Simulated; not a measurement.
# S4Nb2Sn2, a composed functional: a self-consistent calculation at fixed positions

Program: an electronic-structure code (development build), plane waves with its own PAW datasets. The cell is strained, with displaced atoms. It was generated, and needn't be a real material.

## Input

Lengths are in Å, energies in eV and positions fractional. Keys for the starting density, mixing and convergence are left out.

```yaml
crystal:
  lattice:
    - [3.322883, -0.052777, 0.065918]
    - [-1.707148, 2.852389, -0.011133]
    - [0.344465, 0.131699, 17.230496]
  atoms:
    - { symbol: S, position: [0.984521, 0.848209, 0.159123] }
    - { symbol: S, position: [0.985925, 0.964286, 0.660751] }
    - { symbol: S, position: [0.992933, 0.952085, 0.338118] }
    - { symbol: S, position: [0.98698, 0.945367, 0.825117] }
    - { symbol: Nb, position: [0.320286, 0.616671, 0.240428] }
    - { symbol: Nb, position: [0.610499, 0.336501, 0.739176] }
    - { symbol: Sn, position: [0.057685, 0.007794, 0.993763] }
    - { symbol: Sn, position: [0.012254, 0.024402, 0.501053] }
kpoints:
  mp_grid: { grid: [4, 4, 1], shift: [0, 0, 0] }
magnetization:
  spin_polarized: false
scf:
  occupations: { method: fermi_dirac }
hamiltonian:
  pseudopotentials: { kind: paw }
  xc:
    exchange: hjs_pbesol
    correlation: pbesol
    exx: { coeff: 0.206, omega: 0.242 }
basis:
  ecutwfc: 420
```

## Result

The hybrid ran on the mesh above. Its free energy and density were then corrected to a 6×6×1 mesh, by adding the change that a PBEsol run showed between the two meshes.

- Free energy: -24523.2390 eV per cell, -3065.4049 eV per atom (its zero depends on the PAW datasets)
- Valence electrons: 78
- k-points at the start of the run: 10
- Spin: not polarised

Electrons near each atom are the smooth valence density's integral over a sphere (radii in Å: S 1.32, Nb 1.40, Sn 1.40). The spheres may overlap, only waves up to 11 Å⁻¹ are summed, and the values aren't ionic charges.

| Atom | Electrons |
|---|---|
| S 1 | 5.72 |
| S 2 | 5.81 |
| S 3 | 5.41 |
| S 4 | 5.66 |
| Nb 5 | 11.68 |
| Nb 6 | 12.01 |
| Sn 7 | 12.07 |
| Sn 8 | 12.09 |

Long-wave Fourier components of the smooth valence density, as the integral over the cell of the density times exp(-iG·r), in electrons:

| h k l | d, Å | Re | Im |
|---|---|---|---|
| 0 0 1 | 17.219 | -0.48 | 0.89 |
| 0 0 2 | 8.609 | -8.07 | -2.74 |
| 0 0 3 | 5.739 | 0.24 | 0.31 |
| 0 0 4 | 4.305 | 29.6 | 5.13 |
| 0 0 5 | 3.444 | 0.47 | 2.77 |
| 1 -1 0 | 2.904 | 21.3 | -5.57 |
| 1 -1 1 | 2.876 | 10.4 | -0.91 |
| 0 0 6 | 2.870 | 13.1 | -1.80 |
| 1 -1 -1 | 2.851 | -12.3 | -4.94 |
| 0 1 0 | 2.825 | 15.3 | 1.21 |
| 1 0 0 | 2.822 | 16.6 | -4.23 |
| 1 0 1 | 2.804 | -10.0 | -4.36 |
| 0 1 1 | 2.795 | 9.90 | 4.76 |
| 0 1 -1 | 2.780 | -11.1 | -0.46 |

This state isn't known to be the ground state.
